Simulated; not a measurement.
# Bi2Fe2O6, a composed functional: a self-consistent calculation at fixed positions

Program: an electronic-structure code (development build), plane waves with its own PAW datasets. The cell matches entry 4336775 of the Crystallography Open Database, at 0.969 times its volume per atom.

## Input

Lengths are in Å, energies in eV and positions fractional. Keys for the starting density, mixing and convergence are left out.

```yaml
crystal:
  lattice:
    - [2.76025599, 1.59363808, 4.57496308]
    - [-2.76025599, 1.59363808, 4.57496308]
    - [0.0, -3.18727616, 4.57496308]
  atoms:
    - { symbol: Bi, position: [0.0, 0.0, 0.0] }
    - { symbol: Bi, position: [0.5, 0.5, 0.5] }
    - { symbol: Fe, position: [0.2208, 0.2208, 0.2208] }
    - { symbol: Fe, position: [0.7208, 0.7208, 0.7208] }
    - { symbol: O, position: [0.3977, 0.5231, 0.9343] }
    - { symbol: O, position: [0.9343, 0.3977, 0.5231] }
    - { symbol: O, position: [0.5231, 0.9343, 0.3977] }
    - { symbol: O, position: [0.4343, 0.0231, 0.8977] }
    - { symbol: O, position: [0.0231, 0.8977, 0.4343] }
    - { symbol: O, position: [0.8977, 0.4343, 0.0231] }
kpoints:
  mp_grid: { grid: [4, 4, 4], shift: [0.5, 0.5, 0.5] }
magnetization:
  spin_polarized: false
scf:
  occupations: { method: fermi_dirac }
  lower_state_search: "off"
hamiltonian:
  pseudopotentials: { kind: paw }
  xc: { exchange: { rpbe: 0.22, b88: 0.78 }, correlation: pbe }
basis:
  ecutwfc: 420
```

## Result

- Free energy: -37251.7579 eV per cell, -3725.1758 eV per atom (its zero depends on the PAW datasets)
- Energy extrapolated to zero smearing: -37251.5999 eV per cell
- Valence electrons: 98
- k-points at the start of the run: 10
- Spin: not polarised

Electrons near each atom are the smooth valence density's integral over a sphere (radii in Å: Bi 1.40, Fe 1.40, O 0.95). The spheres may overlap, only waves up to 11 Å⁻¹ are summed, and the values aren't ionic charges.

| Atom | Electrons |
|---|---|
| Bi 1 | 12.70 |
| Bi 2 | 12.70 |
| Fe 3 | 16.29 |
| Fe 4 | 16.29 |
| O 5 | 5.66 |
| O 6 | 5.66 |
| O 7 | 5.66 |
| O 8 | 5.66 |
| O 9 | 5.66 |
| O 10 | 5.66 |

Long-wave Fourier components of the smooth valence density, as its integral over the cell times exp(-iG·r), in electrons:

| h k l | d, Å | Re | Im |
|---|---|---|---|
| 0 1 1 | 3.923 | -10.1 | -15.8 |
| 1 0 1 | 3.923 | -10.1 | -15.8 |
| 1 1 0 | 3.923 | -10.1 | -15.8 |
| 1 1 2 | 2.788 | 26.4 | 8.49 |
| 2 1 1 | 2.788 | 26.4 | 8.49 |
| 1 2 1 | 2.788 | 26.4 | 8.49 |
| 0 1 -1 | 2.760 | 26.5 | 0.00 |
| 1 0 -1 | 2.760 | 26.5 | 0.00 |
| 1 -1 0 | 2.760 | 26.5 | 0.00 |
| 0 1 2 | 2.363 | -8.58 | 6.60 |
| 0 2 1 | 2.363 | 8.58 | -6.60 |
| 1 0 2 | 2.363 | 8.58 | -6.60 |
| 1 2 0 | 2.363 | -8.58 | 6.60 |
| 2 0 1 | 2.363 | -8.58 | 6.60 |

This state isn't known to be the ground state.
